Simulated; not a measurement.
# O2C, a composed functional: a self-consistent calculation at fixed positions

Program: an electronic-structure code (development build), plane waves with its own PAW datasets. The system is an isolated atom, molecule or cluster in a periodic box.

## Input

Lengths are in Å, energies in eV and positions fractional. Keys for the starting density, mixing and convergence are left out.

```yaml
crystal:
  lattice:
    - [8.531898, 0.0, 0.0]
    - [0.0, 9.848131, 0.0]
    - [0.0, 0.0, 8.73103]
  atoms:
    - { symbol: O, position: [0.560674994, 0.39801506, 0.458164619] }
    - { symbol: C, position: [0.51413824, 0.481623038, 0.541835381], spin: 1.0 }
    - { symbol: O, position: [0.439325006, 0.60198494, 0.485680411], spin: 1.0 }
kpoints:
  mp_grid: { grid: [1, 1, 1], shift: [0.0, 0.0, 0.0] }
magnetization:
  spin_polarized: true
scf:
  occupations: { method: fermi_dirac, width: 0.0327 }
hamiltonian:
  pseudopotentials: { kind: paw }
  xc: { exchange: b88, correlation: lda }
basis:
  ecutwfc: 420
```

## Result

- Free energy: -1405.7147 eV per cell, -468.5716 eV per atom (its zero depends on the PAW datasets)
- Energy extrapolated to zero smearing: -1405.7147 eV per cell
- Valence electrons: 16
- k-points at the start of the run: 1
- Spin: collinear, with every site's spin moment under 0.01 μB

Electrons near each atom are the smooth valence density's integral over a sphere (radii in Å: O 0.95, C 1.06). The spheres may overlap, only waves up to 11 Å⁻¹ are summed, and the values aren't ionic charges.

| Atom | Electrons |
|---|---|
| O 1 | 5.93 |
| C 2 | 4.94 |
| O 3 | 5.53 |

Long-wave Fourier components of the smooth valence density, as its integral over the cell times exp(-iG·r), in electrons:

| h k l | d, Å | Re | Im |
|---|---|---|---|
| 0 1 0 | 9.848 | -12.9 | -0.31 |
| 0 0 1 | 8.731 | -14.9 | -1.17 |
| 1 0 0 | 8.532 | -14.3 | 0.25 |
| 0 1 1 | 6.533 | 11.5 | 0.96 |
| 0 1 -1 | 6.533 | 12.6 | -0.59 |
| 1 1 0 | 6.449 | 14.2 | 0.06 |
| 1 -1 0 | 6.449 | 8.98 | -0.53 |
| 1 0 1 | 6.102 | 13.6 | 0.84 |
| 1 0 -1 | 6.102 | 13.0 | -1.18 |
| 1 1 1 | 5.187 | -13.0 | -1.08 |
| 1 1 -1 | 5.187 | -13.5 | 1.04 |
| 1 -1 1 | 5.187 | -9.03 | 0.08 |
| 1 -1 -1 | 5.187 | -7.66 | 0.62 |
| 0 2 0 | 4.924 | 5.80 | 0.56 |

This state isn't known to be the ground state.
